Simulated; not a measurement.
# O2BrK, r2SCAN: a self-consistent calculation at fixed positions

Program: an electronic-structure code (development build), plane waves with its own PAW datasets. The system is an isolated atom, molecule or cluster in a periodic box.

## Input

Lengths are in Å, energies in eV and positions fractional. Keys for the starting density, mixing and convergence are left out.

```yaml
crystal:
  lattice:
    - [14.314628, 0.0, 0.0]
    - [0.0, 14.534982, 0.0]
    - [0.0, 0.0, 13.50804]
  atoms:
    - { symbol: O, position: [0.55509496, 0.365080173, 0.429639045] }
    - { symbol: Br, position: [0.370700079, 0.634919827, 0.607164809] }
    - { symbol: O, position: [0.508881544, 0.530650263, 0.544550974] }
    - { symbol: K, position: [0.629299921, 0.52877194, 0.392835191] }
kpoints:
  mp_grid: { grid: [1, 1, 1], shift: [0.0, 0.0, 0.0] }
magnetization:
  spin_polarized: false
scf:
  occupations: { method: fermi_dirac }
  lower_state_search: "off"
hamiltonian:
  pseudopotentials: { kind: paw }
  xc: r2scan
basis:
  ecutwfc: 500
```

## Result

- Free energy: -5462.2021 eV per cell, -1365.5505 eV per atom (its zero depends on the PAW datasets)
- Energy extrapolated to zero smearing: -5461.9968 eV per cell
- Valence electrons: 28
- k-points at the start of the run: 1
- Spin: not polarised

Electrons near each atom are the smooth valence density's integral over a sphere (radii in Å: O 0.95, Br 1.40, K 1.40). The spheres may overlap, only waves up to 11 Å⁻¹ are summed, and the values aren't ionic charges.

| Atom | Electrons |
|---|---|
| O 1 | 5.18 |
| Br 2 | 5.75 |
| O 3 | 5.16 |
| K 4 | 7.80 |

Long-wave Fourier components of the smooth valence density, as its integral over the cell times exp(-iG·r), in electrons:

| h k l | d, Å | Re | Im |
|---|---|---|---|
| 0 1 0 | 14.535 | -22.6 | 3.03 |
| 1 0 0 | 14.315 | -22.3 | 3.35 |
| 0 0 1 | 13.508 | -23.2 | -1.73 |
| 1 1 0 | 10.199 | 22.1 | -5.35 |
| 1 -1 0 | 10.199 | 14.1 | -2.98 |
| 0 1 1 | 9.895 | 14.4 | 0.33 |
| 0 1 -1 | 9.895 | 23.2 | -4.07 |
| 1 0 1 | 9.824 | 26.0 | -1.61 |
| 1 0 -1 | 9.824 | 11.5 | -4.31 |
| 1 1 1 | 8.139 | -20.7 | 4.57 |
| 1 1 -1 | 8.139 | -16.3 | 3.41 |
| 1 -1 1 | 8.139 | -21.4 | -0.54 |
| 1 -1 -1 | 8.139 | -2.80 | 6.41 |
| 0 2 0 | 7.268 | 11.0 | -4.94 |

This state isn't known to be the ground state.
